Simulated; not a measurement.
# O2, PBE: a self-consistent calculation at fixed positions

Program: an electronic-structure code (development build), plane waves with its own PAW datasets. The system is an isolated atom, molecule or cluster in a periodic box.

## Input

Lengths are in Å, energies in eV and positions fractional. Keys for the starting density, mixing and convergence are left out.

```yaml
crystal:
  lattice:
    - [13.33053, 0.0, 0.0]
    - [0.0, 9.001518, 0.0]
    - [0.0, 0.0, 9.218773]
  atoms:
    - { symbol: O, position: [0.806732, 0.731315, 0.476806] }
    - { symbol: O, position: [0.911164, 0.710972, 0.481987] }
kpoints:
  mp_grid: { grid: [1, 1, 1], shift: [0.0, 0.0, 0.0] }
magnetization:
  spin_polarized: false
scf:
  occupations: { method: fermi_dirac }
  lower_state_search: "off"
hamiltonian:
  pseudopotentials: { kind: paw }
  xc: pbe
basis:
  ecutwfc: 420
```

## Result

- Free energy: -1128.2769 eV per cell, -564.1385 eV per atom (its zero depends on the PAW datasets)
- Energy extrapolated to zero smearing: -1128.1383 eV per cell
- Valence electrons: 12
- k-points at the start of the run: 1
- Spin: not polarised

Electrons near each atom are the smooth valence density's integral over a sphere (radii in Å: O 0.95). The spheres may overlap, only waves up to 11 Å⁻¹ are summed, and the values aren't ionic charges.

| Atom | Electrons |
|---|---|
| O 1 | 5.40 |
| O 2 | 5.40 |

Long-wave Fourier components of the smooth valence density, as its integral over the cell times exp(-iG·r), in electrons:

| h k l | d, Å | Re | Im |
|---|---|---|---|
| 1 0 0 | 13.331 | 7.04 | 8.63 |
| 0 0 1 | 9.219 | -11.4 | -1.49 |
| 0 1 0 | 9.002 | -2.07 | 11.3 |
| 1 0 1 | 7.582 | -5.60 | -9.04 |
| 1 0 -1 | 7.582 | -7.82 | -7.38 |
| 1 1 0 | 7.460 | -9.53 | 5.25 |
| 1 -1 0 | 7.460 | 6.75 | -7.93 |
| 2 0 0 | 6.665 | -1.76 | 8.62 |
| 0 1 1 | 6.441 | 3.37 | -10.5 |
| 0 1 -1 | 6.441 | 0.57 | -11.0 |
| 1 1 1 | 5.799 | 9.68 | -3.80 |
| 1 1 -1 | 5.799 | 8.46 | -6.21 |
| 1 -1 1 | 5.799 | -7.36 | 6.68 |
| 1 -1 -1 | 5.799 | -5.48 | 8.45 |

This state isn't known to be the ground state.
